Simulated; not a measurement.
# Ga2Zr2Se2, PBEsol: a self-consistent calculation at fixed positions

Program: an electronic-structure code (development build), plane waves with its own PAW datasets. The cell is a known structure type with other elements put in, at an estimated volume. It was generated, and needn't be a real material.

## Input

Lengths are in Å, energies in eV and positions fractional. Keys for the starting density, mixing and convergence are left out.

```yaml
crystal:
  lattice:
    - [3.718407, 0.0, 0.0]
    - [0.0, 3.718407, 0.0]
    - [0.0, 0.0, 8.303435]
  atoms:
    - { symbol: Ga, position: [0.0, 0.0, 0.0] }
    - { symbol: Ga, position: [0.5, 0.5, 0.0] }
    - { symbol: Zr, position: [0.0, 0.5, 0.268] }
    - { symbol: Zr, position: [0.5, 0.0, 0.732] }
    - { symbol: Se, position: [0.0, 0.5, 0.618] }
    - { symbol: Se, position: [0.5, 0.0, 0.382] }
kpoints:
  mp_grid: { grid: [5, 5, 2], shift: [0.0, 0.0, 0.0] }
magnetization:
  spin_polarized: false
scf:
  occupations: { method: gaussian, width: 0.0228 }
  lower_state_search: "off"
hamiltonian:
  pseudopotentials: { kind: paw }
  xc: pbesol
basis:
  ecutwfc: 420
```

## Result

- Free energy: -26598.1165 eV per cell, -4433.0194 eV per atom (its zero depends on the PAW datasets)
- Energy extrapolated to zero smearing: -26598.1161 eV per cell
- Valence electrons: 82
- k-points at the start of the run: 12
- Spin: not polarised

Electrons near each atom are the smooth valence density's integral over a sphere (radii in Å: Ga 1.40, Zr 1.40, Se 1.40). The spheres may overlap, only waves up to 11 Å⁻¹ are summed, and the values aren't ionic charges.

| Atom | Electrons |
|---|---|
| Ga 1 | 12.31 |
| Ga 2 | 12.31 |
| Zr 3 | 9.99 |
| Zr 4 | 9.99 |
| Se 5 | 15.20 |
| Se 6 | 15.20 |

Long-wave Fourier components of the smooth valence density, as its integral over the cell times exp(-iG·r), in electrons:

| h k l | d, Å | Re | Im |
|---|---|---|---|
| 0 0 1 | 8.303 | -0.09 | 0.00 |
| 0 0 2 | 4.152 | 7.76 | 0.00 |
| 0 1 1 | 3.394 | 0.00 | -2.49 |
| 0 1 -1 | 3.394 | 0.00 | 2.49 |
| 1 0 1 | 3.394 | 0.00 | 2.49 |
| 1 0 -1 | 3.394 | 0.00 | -2.49 |
| 0 1 2 | 2.770 | 0.00 | 18.2 |
| 0 1 -2 | 2.770 | 0.00 | -18.2 |
| 1 0 2 | 2.770 | 0.00 | -18.2 |
| 1 0 -2 | 2.770 | 0.00 | 18.2 |
| 0 0 3 | 2.768 | 33.2 | 0.00 |
| 1 1 0 | 2.629 | -12.9 | 0.00 |
| 1 -1 0 | 2.629 | -12.9 | 0.00 |
| 1 1 1 | 2.507 | 31.4 | 0.00 |

This state isn't known to be the ground state.
